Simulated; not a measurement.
# Cs2Sb2O4, PBE: a self-consistent calculation at fixed positions

Program: an electronic-structure code (development build), plane waves with its own PAW datasets. The cell is strained, with displaced atoms. It was generated, and needn't be a real material. It carries a charge of -2 e.

## Input

Lengths are in Å, energies in eV and positions fractional. Keys for the starting density, mixing and convergence are left out.

```yaml
crystal:
  lattice:
    - [3.754696, 4.75034, 0.069666]
    - [4.254503, -5.16473, -0.00873]
    - [2.877265, -0.188688, -4.59937]
  atoms:
    - { symbol: Cs, position: [0.650661, 0.356358, 0.746422] }
    - { symbol: Cs, position: [0.352771, 0.652681, 0.248874] }
    - { symbol: Sb, position: [0.083341, 0.92444, 0.74123] }
    - { symbol: Sb, position: [0.919835, 0.080659, 0.252691] }
    - { symbol: O, position: [0.788021, 0.876608, 0.700165] }
    - { symbol: O, position: [0.131142, 0.214623, 0.795561] }
    - { symbol: O, position: [0.213728, 0.127805, 0.296697] }
    - { symbol: O, position: [0.873936, 0.788489, 0.202848] }
kpoints:
  mp_grid: { grid: [4, 3, 4], shift: [0.5, 0.0, 0.5] }
magnetization:
  spin_polarized: false
scf:
  occupations: { method: fermi_dirac }
  lower_state_search: "off"
hamiltonian:
  pseudopotentials: { kind: paw }
  xc: pbe
total_charge: -2
basis:
  ecutwfc: 420
```

## Result

- Free energy: -26562.3734 eV per cell, -3320.2967 eV per atom (its zero depends on the PAW datasets)
- Energy extrapolated to zero smearing: -26562.3307 eV per cell
- Valence electrons: 74
- k-points at the start of the run: 24
- Spin: not polarised

Electrons near each atom are the smooth valence density's integral over a sphere (radii in Å: Cs 1.40, Sb 1.40, O 0.95). The spheres may overlap, only waves up to 11 Å⁻¹ are summed, and the values aren't ionic charges.

| Atom | Electrons |
|---|---|
| Cs 1 | 6.80 |
| Cs 2 | 6.80 |
| Sb 3 | 13.81 |
| Sb 4 | 13.81 |
| O 5 | 5.84 |
| O 6 | 5.72 |
| O 7 | 5.85 |
| O 8 | 5.71 |

Long-wave Fourier components of the smooth valence density, as the integral over the cell of the density times exp(-iG·r), in electrons:

| h k l | d, Å | Re | Im |
|---|---|---|---|
| 0 1 0 | 5.820 | 25.0 | -0.27 |
| 1 0 0 | 5.411 | 24.5 | -0.27 |
| 1 -1 0 | 4.937 | 27.8 | 0.04 |
| 0 1 1 | 4.855 | -1.70 | -0.18 |
| 0 0 1 | 4.621 | -0.96 | -0.04 |
| 1 0 1 | 4.537 | 1.27 | -0.09 |
| 1 1 1 | 3.868 | -0.32 | -0.07 |
| 1 1 0 | 3.404 | 16.0 | -0.55 |
| 1 -1 -1 | 3.403 | -14.6 | 0.12 |
| 1 -1 1 | 3.345 | 13.4 | 0.50 |
| 0 2 1 | 3.210 | -29.7 | 0.61 |
| 1 -2 0 | 3.058 | 13.0 | 0.48 |
| 0 1 -1 | 3.011 | -0.57 | -0.05 |
| 1 0 -1 | 2.970 | -1.30 | 0.13 |

This state isn't known to be the ground state.
